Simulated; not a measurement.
# Sn4Pd4Ce4, PBE: a self-consistent calculation at fixed positions

Program: an electronic-structure code (development build), plane waves with its own PAW datasets. The cell is strained, with displaced atoms. It was generated, and needn't be a real material.

## Input

Lengths are in Å, energies in eV and positions fractional. Keys for the starting density, mixing and convergence are left out.

```yaml
crystal:
  lattice:
    - [7.490327, 0.107457, 0.074797]
    - [0.067045, 4.722542, 0.102363]
    - [0.079191, 0.173702, 8.112314]
  atoms:
    - { symbol: Sn, position: [0.308391, 0.242633, 0.415779] }
    - { symbol: Sn, position: [0.202135, 0.767418, 0.911671] }
    - { symbol: Sn, position: [0.806866, 0.24753, 0.087458] }
    - { symbol: Sn, position: [0.701957, 0.737098, 0.592856] }
    - { symbol: Pd, position: [0.186904, 0.258791, 0.094962] }
    - { symbol: Pd, position: [0.294286, 0.735887, 0.596634] }
    - { symbol: Pd, position: [0.69224, 0.244006, 0.416979] }
    - { symbol: Pd, position: [0.789874, 0.739472, 0.90376] }
    - { symbol: Ce, position: [0.000788, 0.239644, 0.696718] }
    - { symbol: Ce, position: [0.49852, 0.759721, 0.20585] }
    - { symbol: Ce, position: [0.499797, 0.249351, 0.804616] }
    - { symbol: Ce, position: [0.994624, 0.74456, 0.301512] }
kpoints:
  mp_grid: { grid: [3, 4, 3], shift: [0.0, 0.5, 0.5] }
magnetization:
  spin_polarized: false
scf:
  occupations: { method: fermi_dirac }
  lower_state_search: "off"
hamiltonian:
  pseudopotentials: { kind: paw }
  xc: pbe
basis:
  ecutwfc: 420
```

## Result

- Free energy: -78300.4088 eV per cell, -6525.0341 eV per atom (its zero depends on the PAW datasets)
- Energy extrapolated to zero smearing: -78299.9731 eV per cell
- Valence electrons: 176
- k-points at the start of the run: 18
- Spin: not polarised

Electrons near each atom are the smooth valence density's integral over a sphere (radii in Å: Sn 1.40, Pd 1.40, Ce 1.40). The spheres may overlap, only waves up to 11 Å⁻¹ are summed, and the values aren't ionic charges.

| Atom | Electrons |
|---|---|
| Sn 1 | 12.40 |
| Sn 2 | 12.40 |
| Sn 3 | 12.39 |
| Sn 4 | 12.43 |
| Pd 5 | 17.29 |
| Pd 6 | 17.31 |
| Pd 7 | 17.30 |
| Pd 8 | 17.31 |
| Ce 9 | 9.29 |
| Ce 10 | 9.28 |
| Ce 11 | 9.28 |
| Ce 12 | 9.28 |

Long-wave Fourier components of the smooth valence density, as its integral over the cell times exp(-iG·r), in electrons:

| h k l | d, Å | Re | Im |
|---|---|---|---|
| 0 0 1 | 8.105 | -0.96 | 1.74 |
| 1 0 0 | 7.487 | -0.06 | 0.55 |
| 1 0 1 | 5.552 | 17.9 | -0.80 |
| 1 0 -1 | 5.449 | 19.2 | 0.88 |
| 0 1 0 | 4.718 | -0.84 | -0.16 |
| 0 1 1 | 4.155 | -25.9 | -0.53 |
| 0 0 2 | 4.053 | 18.4 | -0.78 |
| 1 1 0 | 4.043 | -0.26 | -1.35 |
| 0 1 -1 | 4.004 | 27.1 | 1.48 |
| 1 -1 0 | 3.942 | 0.01 | 0.08 |
| 2 0 0 | 3.744 | -48.4 | -2.63 |
| 1 1 1 | 3.687 | -11.0 | -2.59 |
| 1 0 2 | 3.592 | -14.6 | -2.94 |
| 1 -1 -1 | 3.582 | 9.40 | 0.83 |

This state isn't known to be the ground state.
